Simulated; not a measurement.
# O5Co2Nd2, PBE: a self-consistent calculation at fixed positions

Program: an electronic-structure code (development build), plane waves with its own PAW datasets. The cell is a crystal's, with a point defect. It was generated, and needn't be a real material.

## Input

Lengths are in Å, energies in eV and positions fractional. Keys for the starting density, mixing and convergence are left out.

```yaml
crystal:
  lattice:
    - [3.658163, -0.029617, -3.658277]
    - [-0.052996, 3.661485, -0.02338]
    - [3.714287, -0.076376, 3.7144]
  atoms:
    - { symbol: O, position: [0.744941, 0.499316, 0.756941] }
    - { symbol: O, position: [0.236675, 0.476969, 0.751458] }
    - { symbol: O, position: [0.751866, 0.494288, 0.256931] }
    - { symbol: O, position: [0.000447, 0.006499, 0.510186] }
    - { symbol: O, position: [0.486114, 0.003649, 0.007721] }
    - { symbol: Co, position: [0.99825, 0.48639, 0.508221] }
    - { symbol: Co, position: [0.507378, 0.529533, 0.998849] }
    - { symbol: Nd, position: [0.001771, 0.029169, 0.018188] }
    - { symbol: Nd, position: [0.498753, 0.005439, 0.502394] }
kpoints:
  mp_grid: { grid: [4, 5, 4], shift: [0.5, 0.5, 0.0] }
magnetization:
  spin_polarized: false
scf:
  occupations: { method: fermi_dirac }
  lower_state_search: "off"
hamiltonian:
  pseudopotentials: { kind: paw }
  xc: pbe
basis:
  ecutwfc: 420
```

## Result

- Free energy: -27753.1539 eV per cell, -3083.6838 eV per atom (its zero depends on the PAW datasets)
- Energy extrapolated to zero smearing: -27752.5916 eV per cell
- Valence electrons: 92
- k-points at the start of the run: 40
- Spin: not polarised

Electrons near each atom are the smooth valence density's integral over a sphere (radii in Å: O 0.95, Co 1.39, Nd 1.40). The spheres may overlap, only waves up to 11 Å⁻¹ are summed, and the values aren't ionic charges.

| Atom | Electrons |
|---|---|
| O 1 | 5.78 |
| O 2 | 5.76 |
| O 3 | 5.76 |
| O 4 | 5.78 |
| O 5 | 5.78 |
| Co 6 | 18.60 |
| Co 7 | 18.45 |
| Nd 8 | 11.56 |
| Nd 9 | 11.55 |

Long-wave Fourier components of the smooth valence density, as its integral over the cell times exp(-iG·r), in electrons:

| h k l | d, Å | Re | Im |
|---|---|---|---|
| 0 0 1 | 5.251 | 0.00 | 5.38 |
| 1 0 0 | 5.173 | 0.40 | 5.61 |
| 1 0 -1 | 3.686 | -25.8 | -0.30 |
| 1 0 1 | 3.685 | -16.0 | 0.29 |
| 0 1 0 | 3.660 | -15.8 | -1.66 |
| 0 1 -1 | 3.045 | -0.45 | 8.24 |
| 1 -1 0 | 3.004 | 0.03 | -1.21 |
| 1 1 0 | 2.972 | -1.14 | -10.1 |
| 0 1 1 | 2.962 | 0.39 | -3.14 |
| 1 -1 1 | 2.635 | 22.0 | 1.16 |
| 0 0 2 | 2.626 | 29.8 | -2.54 |
| 1 1 -1 | 2.613 | 29.3 | -1.20 |
| 2 0 0 | 2.587 | 29.5 | -1.03 |
| 1 -1 -1 | 2.581 | 29.3 | 1.47 |

This state isn't known to be the ground state.
